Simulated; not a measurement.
# Bi2La4, PBE: a self-consistent calculation at fixed positions

Program: an electronic-structure code (development build), plane waves with its own PAW datasets. The cell is a known structure type with other elements put in, at an estimated volume. It was generated, and needn't be a real material.

## Input

Lengths are in Å, energies in eV and positions fractional. Keys for the starting density, mixing and convergence are left out.

```yaml
crystal:
  lattice:
    - [2.745775, 4.75582, 0.0]
    - [-2.745775, 4.75582, 0.0]
    - [0.0, 0.0, 6.850451]
  atoms:
    - { symbol: Bi, position: [0.3333, 0.3334, 0.25] }
    - { symbol: Bi, position: [0.6666, 0.6667, 0.75] }
    - { symbol: La, position: [0.3333, 0.3334, 0.75] }
    - { symbol: La, position: [0.6666, 0.6667, 0.25] }
    - { symbol: La, position: [0.0, 0.0, 0.0] }
    - { symbol: La, position: [0.0, 0.0, 0.5] }
kpoints:
  mp_grid: { grid: [4, 4, 3], shift: [0.0, 0.0, 0.5] }
magnetization:
  spin_polarized: false
scf:
  occupations: { method: cold, width: 0.0515 }
  lower_state_search: "off"
hamiltonian:
  pseudopotentials: { kind: paw }
  xc: pbe
basis:
  ecutwfc: 420
```

## Result

- Free energy: -49796.9110 eV per cell, -8299.4852 eV per atom (its zero depends on the PAW datasets)
- Energy extrapolated to zero smearing: -49796.9126 eV per cell
- Valence electrons: 74
- k-points at the start of the run: 14
- Spin: not polarised

Electrons near each atom are the smooth valence density's integral over a sphere (radii in Å: Bi 1.40, La 1.40). The spheres may overlap, only waves up to 11 Å⁻¹ are summed, and the values aren't ionic charges.

| Atom | Electrons |
|---|---|
| Bi 1 | 13.05 |
| Bi 2 | 13.05 |
| La 3 | 8.36 |
| La 4 | 8.36 |
| La 5 | 8.36 |
| La 6 | 8.36 |

Long-wave Fourier components of the smooth valence density, as its integral over the cell times exp(-iG·r), in electrons:

| h k l | d, Å | Re | Im |
|---|---|---|---|
| 1 0 0 | 4.756 | -4.28 | -0.01 |
| 0 1 0 | 4.756 | -4.28 | 0.01 |
| 1 1 0 | 4.756 | -4.27 | 0.00 |
| 0 1 1 | 3.907 | -7.38 | 0.00 |
| 0 1 -1 | 3.907 | 7.38 | 0.00 |
| 1 0 1 | 3.907 | -7.38 | 0.00 |
| 1 0 -1 | 3.907 | 7.38 | 0.00 |
| 1 1 1 | 3.907 | 7.38 | 0.00 |
| 1 1 -1 | 3.907 | -7.38 | 0.00 |
| 0 0 2 | 3.425 | -18.3 | 0.00 |
| 0 1 2 | 2.779 | 17.5 | 0.00 |
| 0 1 -2 | 2.779 | 17.5 | 0.00 |
| 1 0 2 | 2.779 | 17.5 | 0.00 |
| 1 0 -2 | 2.779 | 17.5 | 0.00 |

This state isn't known to be the ground state.
